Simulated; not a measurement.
# YbS2Cs, r2SCAN: a self-consistent calculation at fixed positions

Program: an electronic-structure code (development build), plane waves with its own PAW datasets. The cell is a known structure type with other elements put in, at an estimated volume. It was generated, and needn't be a real material.

## Input

Lengths are in Å, energies in eV and positions fractional. Keys for the starting density, mixing and convergence are left out.

```yaml
crystal:
  lattice:
    - [1.995872, 3.456944, 0.0]
    - [-1.995872, 3.456944, 0.0]
    - [0.0, -2.30463, 7.573741]
  atoms:
    - { symbol: Yb, position: [0.5, 0.5, 0.5] }
    - { symbol: S, position: [0.2308, 0.2308, 0.6924] }
    - { symbol: S, position: [0.7692, 0.7692, 0.3076] }
    - { symbol: Cs, position: [0.0, 0.0, 0.0] }
kpoints:
  mp_grid: { grid: [5, 5, 3], shift: [0.5, 0.5, 0.0] }
magnetization:
  spin_polarized: false
scf:
  occupations: { method: fermi_dirac }
  lower_state_search: standard
hamiltonian:
  pseudopotentials: { kind: paw }
  xc: r2scan
basis:
  ecutwfc: 500
```

## Result

- Free energy: -21310.5824 eV per cell, -5327.6456 eV per atom (its zero depends on the PAW datasets)
- Energy extrapolated to zero smearing: -21310.4829 eV per cell
- Valence electrons: 45
- k-points at the start of the run: 24
- Spin: not polarised

Electrons near each atom are the smooth valence density's integral over a sphere (radii in Å: Yb 1.40, S 1.32, Cs 1.40). The spheres may overlap, only waves up to 11 Å⁻¹ are summed, and the values aren't ionic charges.

| Atom | Electrons |
|---|---|
| Yb 1 | 21.98 |
| S 2 | 5.42 |
| S 3 | 5.42 |
| Cs 4 | 6.74 |

Long-wave Fourier components of the smooth valence density, as the integral over the cell of the density times exp(-iG·r), in electrons:

| h k l | d, Å | Re | Im |
|---|---|---|---|
| 0 0 1 | 7.574 | -18.7 | 0.00 |
| 0 0 2 | 3.787 | 17.1 | 0.00 |
| 1 1 -1 | 3.418 | -12.9 | 0.00 |
| 0 1 0 | 3.418 | -12.9 | 0.00 |
| 1 0 0 | 3.418 | -12.9 | 0.00 |
| 0 1 -1 | 3.307 | 14.7 | 0.00 |
| 1 1 0 | 3.307 | 14.7 | 0.00 |
| 1 0 -1 | 3.307 | 14.7 | 0.00 |
| 0 1 1 | 2.953 | 23.8 | 0.00 |
| 1 0 1 | 2.953 | 23.8 | 0.00 |
| 1 1 -2 | 2.953 | 23.8 | 0.00 |
| 0 1 -2 | 2.751 | -10.5 | 0.00 |
| 1 1 1 | 2.751 | -10.5 | 0.00 |
| 1 0 -2 | 2.751 | -10.5 | 0.00 |

This state isn't known to be the ground state.
